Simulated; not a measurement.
# NaInO2, a composed functional: a self-consistent calculation at fixed positions

Program: an electronic-structure code (development build), plane waves with its own PAW datasets. The cell is a known structure type with other elements put in, at an estimated volume, with no exact symmetry. It was generated, and needn't be a real material.

## Input

Lengths are in Å, energies in eV and positions fractional. Keys for the starting density, mixing and convergence are left out.

```yaml
crystal:
  lattice:
    - [1.49584703, 2.6140645, -0.01463465]
    - [-1.61671436, 2.68384762, -0.00643502]
    - [0.02515628, -1.78842221, 5.61558166]
  atoms:
    - { symbol: Na, position: [0.999426, 0.985758, 0.99578] }
    - { symbol: In, position: [0.506872, 0.503289, 0.49932] }
    - { symbol: O, position: [0.213912, 0.232776, 0.685006] }
    - { symbol: O, position: [0.787382, 0.743481, 0.319507] }
kpoints:
  mp_grid: { grid: [7, 7, 3], shift: [0.0, 0.0, 0.5] }
magnetization:
  spin_polarized: false
scf:
  occupations: { method: fermi_dirac }
  lower_state_search: "off"
hamiltonian:
  pseudopotentials: { kind: paw }
  xc: { exchange: pbe, correlation: lda }
basis:
  ecutwfc: 420
```

## Result

- Free energy: -8302.0388 eV per cell, -2075.5097 eV per atom (its zero depends on the PAW datasets)
- Energy extrapolated to zero smearing: -8302.0388 eV per cell
- Valence electrons: 34
- k-points at the start of the run: 74
- Spin: not polarised

Electrons near each atom are the smooth valence density's integral over a sphere (radii in Å: Na 1.40, In 1.40, O 0.95). The spheres may overlap, only waves up to 11 Å⁻¹ are summed, and the values aren't ionic charges.

| Atom | Electrons |
|---|---|
| Na 1 | 8.36 |
| In 2 | 12.34 |
| O 3 | 5.85 |
| O 4 | 5.86 |

Long-wave Fourier components of the smooth valence density, as the integral over the cell of the density times exp(-iG·r), in electrons:

| h k l | d, Å | Re | Im |
|---|---|---|---|
| 0 0 1 | 5.608 | -7.39 | 0.24 |
| 0 0 2 | 2.804 | 7.69 | 0.57 |
| 0 1 0 | 2.701 | -0.27 | 0.73 |
| 1 1 -1 | 2.618 | 0.90 | 0.97 |
| 0 1 -1 | 2.602 | 5.23 | -0.45 |
| 1 0 0 | 2.595 | 1.52 | 0.30 |
| 1 1 0 | 2.519 | 4.80 | -0.38 |
| 1 0 -1 | 2.517 | 4.67 | -0.53 |
| 0 1 1 | 2.294 | 18.3 | 0.98 |
| 1 1 -2 | 2.248 | 17.5 | 0.42 |
| 1 0 1 | 2.221 | 17.0 | -0.15 |
| 0 1 -2 | 2.122 | 5.07 | 0.85 |
| 1 0 -2 | 2.081 | 4.07 | 0.08 |
| 1 1 1 | 2.072 | 4.40 | 1.19 |

This state isn't known to be the ground state.
